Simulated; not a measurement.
# NaTb, LDA with spin-orbit coupling: a self-consistent calculation at fixed positions

Program: an electronic-structure code (development build), plane waves with its own PAW datasets. The cell is a known structure type with other elements put in, then strained and with its atoms displaced. It was generated, and needn't be a real material.

## Input

Lengths are in Å, energies in eV and positions fractional. Keys for the starting density, mixing and convergence are left out.

```yaml
crystal:
  lattice:
    - [3.690537, -0.022032, -0.113335]
    - [-0.022032, 3.801063, -0.00219]
    - [-0.113335, -0.00219, 3.756614]
  atoms:
    - { symbol: Na, position: [0.960064, 0.994721, 0.088964] }
    - { symbol: Tb, position: [0.509747, 0.475055, 0.482633], spin: 6, spin_axis: [0.32071, -0.91495, 0.24498] }
kpoints:
  mp_grid: { grid: [5, 5, 5], shift: [0.0, 0.0, 0.0] }
magnetization:
  noncollinear: true
  spin_orbit: true
scf:
  occupations: { method: fermi_dirac }
hamiltonian:
  pseudopotentials: { kind: paw_fr }
  xc: lda
basis:
  ecutwfc: 420
```

## Result

- Free energy: -11209.8725 eV per cell, -5604.9363 eV per atom (its zero depends on the PAW datasets)
- Energy extrapolated to zero smearing: -11209.7222 eV per cell
- Valence electrons: 28
- k-points at the start of the run: 125
- Spin: spinor wavefunctions
- Total spin moment of the cell: about (-0.2, 0.5, -6.3) μB

Electrons near each atom are the smooth valence density's integral over a sphere (radii in Å: Na 1.40, Tb 1.40). The spheres may overlap, only waves up to 11 Å⁻¹ are summed, and the values aren't ionic charges. The spin moments are the program's own, under a smooth weight round each atom that overlaps its neighbours', so an atom can show some of a neighbour's spin and they needn't add up to the total.

| Atom | Electrons | Spin moment (x, y, z), μB |
|---|---|---|
| Na 1 | 8.56 | 0.00, 0.00, -0.04 |
| Tb 2 | 16.79 | -0.19, 0.42, -5.56 |

Long-wave Fourier components of the smooth valence density, as its integral over the cell times exp(-iG·r), in electrons:

| h k l | d, Å | Re | Im |
|---|---|---|---|
| 0 1 0 | 3.801 | -6.03 | -1.86 |
| 0 0 1 | 3.751 | -7.14 | -5.27 |
| 1 0 0 | 3.685 | -6.21 | 2.58 |
| 1 0 -1 | 2.713 | 14.8 | 2.76 |
| 0 1 -1 | 2.672 | 15.7 | 3.99 |
| 0 1 1 | 2.668 | 15.5 | -0.38 |
| 1 -1 0 | 2.662 | 16.3 | -0.92 |
| 1 1 0 | 2.630 | 16.3 | 2.73 |
| 1 0 1 | 2.552 | 16.0 | -1.37 |
| 1 -1 -1 | 2.216 | -4.24 | 6.78 |
| 1 1 -1 | 2.200 | -4.92 | 4.33 |
| 1 -1 1 | 2.128 | -3.08 | -0.94 |
| 1 1 1 | 2.110 | -2.78 | -3.16 |
| 0 2 0 | 1.900 | 11.9 | 2.56 |

This state isn't known to be the ground state. An open f shell has many self-consistent states, and a run often ends in a higher one.
